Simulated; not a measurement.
# Mn2Be2S2O2, PBE: a self-consistent calculation at fixed positions

Program: an electronic-structure code (development build), plane waves with its own PAW datasets. The cell is a known structure type with other elements put in, at an estimated volume. It was generated, and needn't be a real material.

## Input

Lengths are in Å, energies in eV and positions fractional. Keys for the starting density, mixing and convergence are left out.

```yaml
crystal:
  lattice:
    - [1.693852, 2.933838, 0.0]
    - [-1.693852, 2.933838, 0.0]
    - [0.0, 0.0, 10.247358]
  atoms:
    - { symbol: Mn, position: [0.0, 0.0, 0.44016], spin: 4.5, spin_axis: [-0.8871, -0.07295, -0.45577] }
    - { symbol: Mn, position: [0.0, 0.0, 0.94016], spin: 4.5, spin_axis: [0.06776, -0.02594, -0.99736] }
    - { symbol: Be, position: [0.33333, 0.33334, 0.70707] }
    - { symbol: Be, position: [0.66667, 0.66666, 0.20707] }
    - { symbol: S, position: [0.66667, 0.66666, 0.52821] }
    - { symbol: S, position: [0.33333, 0.33334, 0.02821] }
    - { symbol: O, position: [0.0, 0.0, 0.2756] }
    - { symbol: O, position: [0.0, 0.0, 0.7756] }
kpoints:
  mp_grid: { grid: [6, 6, 2], shift: [0.0, 0.0, 0.0] }
magnetization:
  noncollinear: true
  spin_orbit: false
scf:
  occupations: { method: fermi_dirac }
hamiltonian:
  pseudopotentials: { kind: paw }
  xc: pbe
basis:
  ecutwfc: 420
```

## Result

- Free energy: -10920.9529 eV per cell, -1365.1191 eV per atom (its zero depends on the PAW datasets)
- Energy extrapolated to zero smearing: -10920.8524 eV per cell
- Valence electrons: 58
- k-points at the start of the run: 14
- Spin: spinor wavefunctions
- Total spin moment of the cell: about (0.0, 0.0, 0.0) μB

Electrons near each atom are the smooth valence density's integral over a sphere (radii in Å: Mn 1.40, Be 1.31, S 1.32, O 0.95). The spheres may overlap, only waves up to 11 Å⁻¹ are summed, and the values aren't ionic charges. The spin moments are the program's own, under a smooth weight round each atom that overlaps its neighbours', so an atom can show some of a neighbour's spin and they needn't add up to the total.

| Atom | Electrons | Spin moment (x, y, z), μB |
|---|---|---|
| Mn 1 | 15.83 | -1.79, -0.09, 1.01 |
| Mn 2 | 15.83 | 1.79, 0.09, -1.02 |
| Be 3 | 1.36 | -0.02, 0.00, 0.01 |
| Be 4 | 1.36 | 0.02, 0.00, -0.01 |
| S 5 | 5.78 | -0.12, -0.01, 0.07 |
| S 6 | 5.78 | 0.12, 0.01, -0.07 |
| O 7 | 5.72 | -0.27, -0.01, 0.15 |
| O 8 | 5.72 | 0.27, 0.01, -0.15 |

Long-wave Fourier components of the smooth valence density, as its integral over the cell times exp(-iG·r), in electrons:

| h k l | d, Å | Re | Im |
|---|---|---|---|
| 0 0 2 | 5.124 | 15.3 | 16.8 |
| 0 1 0 | 2.934 | 26.4 | 0.00 |
| 1 0 0 | 2.934 | 26.4 | 0.00 |
| 1 1 0 | 2.934 | 26.4 | 0.00 |
| 0 1 1 | 2.821 | -0.26 | -3.84 |
| 0 1 -1 | 2.821 | 0.26 | -3.84 |
| 1 0 1 | 2.821 | -0.26 | -3.84 |
| 1 0 -1 | 2.821 | 0.26 | -3.84 |
| 1 1 1 | 2.821 | 0.26 | 3.84 |
| 1 1 -1 | 2.821 | -0.26 | 3.84 |
| 0 0 4 | 2.562 | 10.8 | 12.0 |
| 0 1 2 | 2.546 | 4.50 | 15.9 |
| 0 1 -2 | 2.546 | 4.50 | -15.9 |
| 1 0 2 | 2.546 | 4.50 | 15.9 |

This state isn't known to be the ground state.
